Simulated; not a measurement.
# SnCl2Hf, a composed functional: a self-consistent calculation at fixed positions

Program: an electronic-structure code (development build), plane waves with its own PAW datasets. The cell is a known structure type with other elements put in, then strained and with its atoms displaced. It was generated, and needn't be a real material.

## Input

Lengths are in Å, energies in eV and positions fractional. Keys for the starting density, mixing and convergence are left out.

```yaml
crystal:
  lattice:
    - [-0.142758, 3.556147, 3.589604]
    - [3.565118, -0.154161, 3.601007]
    - [3.602783, 3.605214, -0.191825]
  atoms:
    - { symbol: Sn, position: [0.960777, 0.991919, 0.980003] }
    - { symbol: Cl, position: [0.258025, 0.270817, 0.251698] }
    - { symbol: Cl, position: [0.758069, 0.825555, 0.759457] }
    - { symbol: Hf, position: [0.430342, 0.461421, 0.491958] }
kpoints:
  mp_grid: { grid: [4, 4, 4], shift: [0.0, 0.5, 0.0] }
magnetization:
  spin_polarized: false
scf:
  occupations: { method: fermi_dirac }
  lower_state_search: "off"
hamiltonian:
  pseudopotentials: { kind: paw }
  xc: { exchange: { rpbe: 0.82, slater: 0.18 }, correlation: lyp }
basis:
  ecutwfc: 420
```

## Result

- Free energy: -23799.5810 eV per cell, -5949.8953 eV per atom (its zero depends on the PAW datasets)
- Energy extrapolated to zero smearing: -23799.5152 eV per cell
- Valence electrons: 54
- k-points at the start of the run: 32
- Spin: not polarised

Electrons near each atom are the smooth valence density's integral over a sphere (radii in Å: Sn 1.40, Cl 1.28, Hf 1.40). The spheres may overlap, only waves up to 11 Å⁻¹ are summed, and the values aren't ionic charges.

| Atom | Electrons |
|---|---|
| Sn 1 | 12.21 |
| Cl 2 | 6.26 |
| Cl 3 | 6.27 |
| Hf 4 | 23.72 |

Long-wave Fourier components of the smooth valence density, as its integral over the cell times exp(-iG·r), in electrons:

| h k l | d, Å | Re | Im |
|---|---|---|---|
| 0 0 1 | 4.339 | -10.2 | 0.20 |
| 0 1 0 | 4.282 | -8.13 | -5.04 |
| 1 0 0 | 4.264 | -8.65 | -6.31 |
| 1 1 1 | 4.047 | -7.46 | -8.75 |
| 1 1 0 | 3.683 | 16.0 | 18.0 |
| 1 0 1 | 3.652 | 17.2 | 13.3 |
| 0 1 1 | 3.651 | 19.7 | 10.1 |
| 0 1 -1 | 2.670 | 28.4 | 1.00 |
| 1 0 -1 | 2.661 | 27.7 | 6.79 |
| 1 -1 0 | 2.623 | 27.9 | 5.83 |
| 1 1 2 | 2.543 | 21.6 | 12.3 |
| 1 2 1 | 2.530 | 18.5 | 12.6 |
| 2 1 1 | 2.523 | 16.0 | 16.1 |
| 1 1 -1 | 2.279 | -4.67 | -7.41 |

This state isn't known to be the ground state.
